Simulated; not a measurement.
# LaV5, PBE: a self-consistent calculation at fixed positions

Program: an electronic-structure code (development build), plane waves with its own PAW datasets. The cell is a known structure type with other elements put in, at an estimated volume. It was generated, and needn't be a real material.

## Input

Lengths are in Å, energies in eV and positions fractional. Keys for the starting density, mixing and convergence are left out.

```yaml
crystal:
  lattice:
    - [2.63866869, 4.57030563, 0.0]
    - [-2.63866869, 4.57030563, 0.0]
    - [0.0, 0.0, 4.19797003]
  atoms:
    - { symbol: La, position: [0.0, 0.0, 0.0] }
    - { symbol: V, position: [0.3333, 0.3334, 0.0], spin: 2, spin_axis: [1.0, 0.0, 0.0] }
    - { symbol: V, position: [0.6666, 0.6667, 0.0], spin: 2, spin_axis: [-0.5, 0.86602, 0.0] }
    - { symbol: V, position: [0.5, 0.5, 0.5], spin: 2, spin_axis: [-0.49999, -0.86603, 0.0] }
    - { symbol: V, position: [0.5, 0.0, 0.5], spin: 2, spin_axis: [1.0, 1.0e-05, 0.0] }
    - { symbol: V, position: [0.0, 0.5, 0.5], spin: 2, spin_axis: [-0.50002, 0.86602, 0.0] }
kpoints:
  mp_grid: { grid: [4, 4, 4], shift: [0.0, 0.0, 0.5] }
magnetization:
  noncollinear: true
  spin_orbit: false
scf:
  occupations: { method: fermi_dirac }
hamiltonian:
  pseudopotentials: { kind: paw }
  xc: pbe
basis:
  ecutwfc: 420
```

## Result

- Free energy: -20809.9480 eV per cell, -3468.3247 eV per atom (its zero depends on the PAW datasets)
- Energy extrapolated to zero smearing: -20809.7655 eV per cell
- Valence electrons: 76
- k-points at the start of the run: 20
- Spin: spinor wavefunctions, with every site's spin moment under 0.01 μB

Electrons near each atom are the smooth valence density's integral over a sphere (radii in Å: La 1.40, V 1.40). The spheres may overlap, only waves up to 11 Å⁻¹ are summed, and the values aren't ionic charges.

| Atom | Electrons |
|---|---|
| La 1 | 8.41 |
| V 2 | 12.44 |
| V 3 | 12.44 |
| V 4 | 12.43 |
| V 5 | 12.43 |
| V 6 | 12.43 |

Long-wave Fourier components of the smooth valence density, as its integral over the cell times exp(-iG·r), in electrons:

| h k l | d, Å | Re | Im |
|---|---|---|---|
| 1 0 0 | 4.570 | -14.2 | 0.00 |
| 0 1 0 | 4.570 | -14.2 | 0.00 |
| 1 1 0 | 4.570 | -14.2 | 0.00 |
| 0 0 1 | 4.198 | -3.80 | 0.00 |
| 0 1 1 | 3.092 | 4.28 | 0.00 |
| 0 1 -1 | 3.092 | 4.28 | 0.00 |
| 1 0 1 | 3.092 | 4.28 | 0.00 |
| 1 0 -1 | 3.092 | 4.28 | 0.00 |
| 1 1 1 | 3.092 | 4.28 | 0.00 |
| 1 1 -1 | 3.092 | 4.28 | 0.00 |
| 1 -1 0 | 2.639 | 10.8 | 0.01 |
| 2 1 0 | 2.639 | 10.8 | 0.00 |
| 1 2 0 | 2.639 | 10.8 | 0.00 |
| 2 0 0 | 2.285 | 15.3 | 0.00 |

This state isn't known to be the ground state.
